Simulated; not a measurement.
# Yb2Cu2Si2, PBE: a self-consistent calculation at fixed positions

Program: an electronic-structure code (development build), plane waves with its own PAW datasets. The cell is a slab in vacuum. It was generated, and needn't be a real material.

## Input

Lengths are in Å, energies in eV and positions fractional. Keys for the starting density, mixing and convergence are left out.

```yaml
crystal:
  lattice:
    - [4.126266, 0.0, 0.0]
    - [2.064901, -3.538236, 0.0]
    - [0.0, 0.0, 22.33059731]
  atoms:
    - { symbol: Yb, position: [0.00544, 0.045024, 0.55440512] }
    - { symbol: Yb, position: [0.989666, 0.000446, 0.38064365] }
    - { symbol: Cu, position: [0.336289, 0.342029, 0.60732353] }
    - { symbol: Cu, position: [0.644275, 0.657304, 0.46554594] }
    - { symbol: Si, position: [0.269568, 0.362244, 0.46749946] }
    - { symbol: Si, position: [0.665419, 0.678462, 0.61935635] }
kpoints:
  mp_grid: { grid: [5, 5, 1], shift: [0.0, 0.5, 0.0] }
magnetization:
  spin_polarized: false
scf:
  occupations: { method: fermi_dirac }
  lower_state_search: "off"
hamiltonian:
  pseudopotentials: { kind: paw }
  xc: pbe
efield:
  axis: 3
  dipole_correction: true
basis:
  ecutwfc: 420
```

## Result

- Free energy: -42111.9808 eV per cell, -7018.6635 eV per atom (its zero depends on the PAW datasets)
- Energy extrapolated to zero smearing: -42111.8355 eV per cell
- Valence electrons: 94
- k-points at the start of the run: 13
- Spin: not polarised

Electrons near each atom are the smooth valence density's integral over a sphere (radii in Å: Yb 1.40, Cu 1.40, Si 1.40). The spheres may overlap, only waves up to 11 Å⁻¹ are summed, and the values aren't ionic charges.

| Atom | Electrons |
|---|---|
| Yb 1 | 22.29 |
| Yb 2 | 21.99 |
| Cu 3 | 18.87 |
| Cu 4 | 18.79 |
| Si 5 | 3.48 |
| Si 6 | 3.36 |

Long-wave Fourier components of the smooth valence density, as the integral over the cell of the density times exp(-iG·r), in electrons:

| h k l | d, Å | Re | Im |
|---|---|---|---|
| 0 0 1 | 22.331 | -79.7 | 1.41 |
| 0 0 2 | 11.165 | 44.2 | -4.09 |
| 0 0 3 | 7.444 | -4.84 | 7.65 |
| 0 0 4 | 5.583 | -21.8 | -10.1 |
| 0 0 5 | 4.466 | 28.2 | 8.94 |
| 0 0 6 | 3.722 | -18.0 | -3.18 |
| 1 1 0 | 3.565 | 21.3 | -5.38 |
| 1 0 0 | 3.564 | 17.3 | -0.83 |
| 0 1 0 | 3.538 | 16.3 | -4.98 |
| 1 1 1 | 3.521 | -25.4 | -2.15 |
| 1 1 -1 | 3.521 | -9.10 | 17.6 |
| 1 0 1 | 3.519 | -2.84 | -10.7 |
| 1 0 -1 | 3.519 | -24.2 | 8.28 |
| 0 1 1 | 3.495 | -1.35 | -7.57 |

This state isn't known to be the ground state.
